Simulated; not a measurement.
# Rh2C2O6, r2SCAN: a self-consistent calculation at fixed positions

Program: an electronic-structure code (development build), plane waves with its own PAW datasets. The cell is a known structure type with other elements put in, then strained and with its atoms displaced. It was generated, and needn't be a real material.

## Input

Lengths are in Å, energies in eV and positions fractional. Keys for the starting density, mixing and convergence are left out.

```yaml
crystal:
  lattice:
    - [4.64343, 0.0149, -0.015704]
    - [-2.308812, 3.989951, 0.010118]
    - [-0.025405, -2.662132, 4.931339]
  atoms:
    - { symbol: Rh, position: [0.978377, 0.005559, 0.003446] }
    - { symbol: Rh, position: [0.544151, 0.020281, 0.499259] }
    - { symbol: C, position: [0.244848, 0.523266, 0.743558] }
    - { symbol: C, position: [0.709646, 0.469185, 0.201407] }
    - { symbol: O, position: [0.512834, 0.504267, 0.738887] }
    - { symbol: O, position: [0.234251, 0.802729, 0.742132] }
    - { symbol: O, position: [0.981754, 0.222841, 0.754749] }
    - { symbol: O, position: [0.483342, 0.486909, 0.25322] }
    - { symbol: O, position: [0.741147, 0.20847, 0.241229] }
    - { symbol: O, position: [0.050122, 0.789422, 0.266688] }
kpoints:
  mp_grid: { grid: [5, 5, 4], shift: [0.0, 0.0, 0.0] }
magnetization:
  spin_polarized: false
scf:
  occupations: { method: tetrahedron }
  lower_state_search: "off"
hamiltonian:
  pseudopotentials: { kind: paw }
  xc: r2scan
basis:
  ecutwfc: 500
```

## Result

- Free energy: -16736.0499 eV per cell, -1673.6050 eV per atom (its zero depends on the PAW datasets)
- Valence electrons: 78
- k-points at the start of the run: 51
- Spin: not polarised

Electrons near each atom are the smooth valence density's integral over a sphere (radii in Å: Rh 1.40, C 1.06, O 0.95). The spheres may overlap, only waves up to 11 Å⁻¹ are summed, and the values aren't ionic charges.

| Atom | Electrons |
|---|---|
| Rh 1 | 16.47 |
| Rh 2 | 16.45 |
| C 3 | 5.62 |
| C 4 | 5.98 |
| O 5 | 5.99 |
| O 6 | 5.94 |
| O 7 | 5.98 |
| O 8 | 6.26 |
| O 9 | 5.96 |
| O 10 | 5.81 |

Long-wave Fourier components of the smooth valence density, as its integral over the cell times exp(-iG·r), in electrons:

| h k l | d, Å | Re | Im |
|---|---|---|---|
| 0 0 1 | 4.933 | -0.09 | -0.26 |
| 1 0 0 | 3.880 | -0.18 | 4.05 |
| 1 -1 0 | 3.871 | 0.13 | 2.71 |
| 0 1 -1 | 3.858 | 0.92 | 0.34 |
| 1 0 -1 | 3.545 | 12.0 | -1.58 |
| 0 1 0 | 3.519 | 14.3 | -2.48 |
| 1 -1 1 | 3.512 | 12.4 | 0.44 |
| 1 -1 -1 | 2.726 | 27.7 | 0.06 |
| 1 0 1 | 2.717 | 28.1 | 0.94 |
| 0 1 -2 | 2.714 | 27.5 | -2.31 |
| 0 0 2 | 2.466 | -7.78 | -1.55 |
| 1 0 -2 | 2.391 | -0.39 | 3.52 |
| 0 1 1 | 2.380 | -0.85 | -0.47 |
| 1 -1 2 | 2.373 | -0.58 | 3.16 |

This state isn't known to be the ground state.
